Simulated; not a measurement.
# Tl4Sc12B4, PBE: a self-consistent calculation at fixed positions

Program: an electronic-structure code (development build), plane waves with its own PAW datasets. The cell is strained, with displaced atoms. It was generated, and needn't be a real material.

## Input

Lengths are in Å, energies in eV and positions fractional. Keys for the starting density, mixing and convergence are left out.

```yaml
crystal:
  lattice:
    - [8.993475, 0.037635, 0.023169]
    - [0.037635, 9.024295, -0.106879]
    - [0.011585, -0.05344, 4.508991]
  atoms:
    - { symbol: Tl, position: [0.98572, 0.994008, 0.96905] }
    - { symbol: Tl, position: [0.995921, 0.509775, 0.972187] }
    - { symbol: Tl, position: [0.508016, 0.001945, 0.027389] }
    - { symbol: Tl, position: [0.485797, 0.47549, 0.960185] }
    - { symbol: Sc, position: [0.00749, 0.258724, 0.468329] }
    - { symbol: Sc, position: [0.017523, 0.747752, 0.526713] }
    - { symbol: Sc, position: [0.494696, 0.242639, 0.567148] }
    - { symbol: Sc, position: [0.505061, 0.7762, 0.508135] }
    - { symbol: Sc, position: [0.226027, 0.012375, 0.439863] }
    - { symbol: Sc, position: [0.260071, 0.515292, 0.473452] }
    - { symbol: Sc, position: [0.744637, 0.998095, 0.493193] }
    - { symbol: Sc, position: [0.757358, 0.523137, 0.492105] }
    - { symbol: Sc, position: [0.242293, 0.269266, 0.03564] }
    - { symbol: Sc, position: [0.224905, 0.789743, 0.019485] }
    - { symbol: Sc, position: [0.773755, 0.278311, 0.025974] }
    - { symbol: Sc, position: [0.735535, 0.735075, 0.977279] }
    - { symbol: B, position: [0.254636, 0.255874, 0.55745] }
    - { symbol: B, position: [0.269276, 0.765161, 0.49768] }
    - { symbol: B, position: [0.752868, 0.215774, 0.496873] }
    - { symbol: B, position: [0.75181, 0.746258, 0.448314] }
kpoints:
  mp_grid: { grid: [2, 2, 4], shift: [0.0, 0.5, 0.5] }
magnetization:
  spin_polarized: false
scf:
  occupations: { method: gaussian, width: 0.0372 }
  lower_state_search: "off"
hamiltonian:
  pseudopotentials: { kind: paw }
  xc: pbe
basis:
  ecutwfc: 420
```

## Result

- Free energy: -72031.9650 eV per cell, -3601.5982 eV per atom (its zero depends on the PAW datasets)
- Energy extrapolated to zero smearing: -72031.9589 eV per cell
- Valence electrons: 196
- k-points at the start of the run: 8
- Spin: not polarised

Electrons near each atom are the smooth valence density's integral over a sphere (radii in Å: Tl 1.40, Sc 1.40, B 1.15). The spheres may overlap, only waves up to 11 Å⁻¹ are summed, and the values aren't ionic charges.

| Atom | Electrons |
|---|---|
| Tl 1 | 11.52 |
| Tl 2 | 11.54 |
| Tl 3 | 11.48 |
| Tl 4 | 11.50 |
| Sc 5 | 9.75 |
| Sc 6 | 9.75 |
| Sc 7 | 9.77 |
| Sc 8 | 9.82 |
| Sc 9 | 9.81 |
| Sc 10 | 9.69 |
| Sc 11 | 9.94 |
| Sc 12 | 9.82 |
| Sc 13 | 9.81 |
| Sc 14 | 9.80 |
| Sc 15 | 9.70 |
| Sc 16 | 9.79 |
| B 17 | 3.09 |
| B 18 | 3.11 |
| B 19 | 3.03 |
| B 20 | 3.17 |

Long-wave Fourier components of the smooth valence density, as its integral over the cell times exp(-iG·r), in electrons:

| h k l | d, Å | Re | Im |
|---|---|---|---|
| 0 1 0 | 9.022 | 0.98 | 0.81 |
| 1 0 0 | 8.993 | 3.31 | -0.57 |
| 1 1 0 | 6.396 | -3.59 | 0.54 |
| 1 -1 0 | 6.343 | 0.71 | -2.25 |
| 0 2 0 | 4.511 | -2.40 | 6.52 |
| 0 0 1 | 4.508 | -3.24 | -0.43 |
| 2 0 0 | 4.497 | -3.16 | -2.45 |
| 0 1 -1 | 4.071 | -0.64 | 2.13 |
| 1 2 0 | 4.046 | 4.69 | -1.52 |
| 1 0 1 | 4.039 | -2.86 | -0.98 |
| 2 1 0 | 4.038 | 8.68 | -8.65 |
| 1 0 -1 | 4.021 | 5.59 | 3.27 |
| 1 -2 0 | 4.019 | -6.30 | 4.78 |
| 2 -1 0 | 4.011 | -4.76 | -4.59 |

This state isn't known to be the ground state.
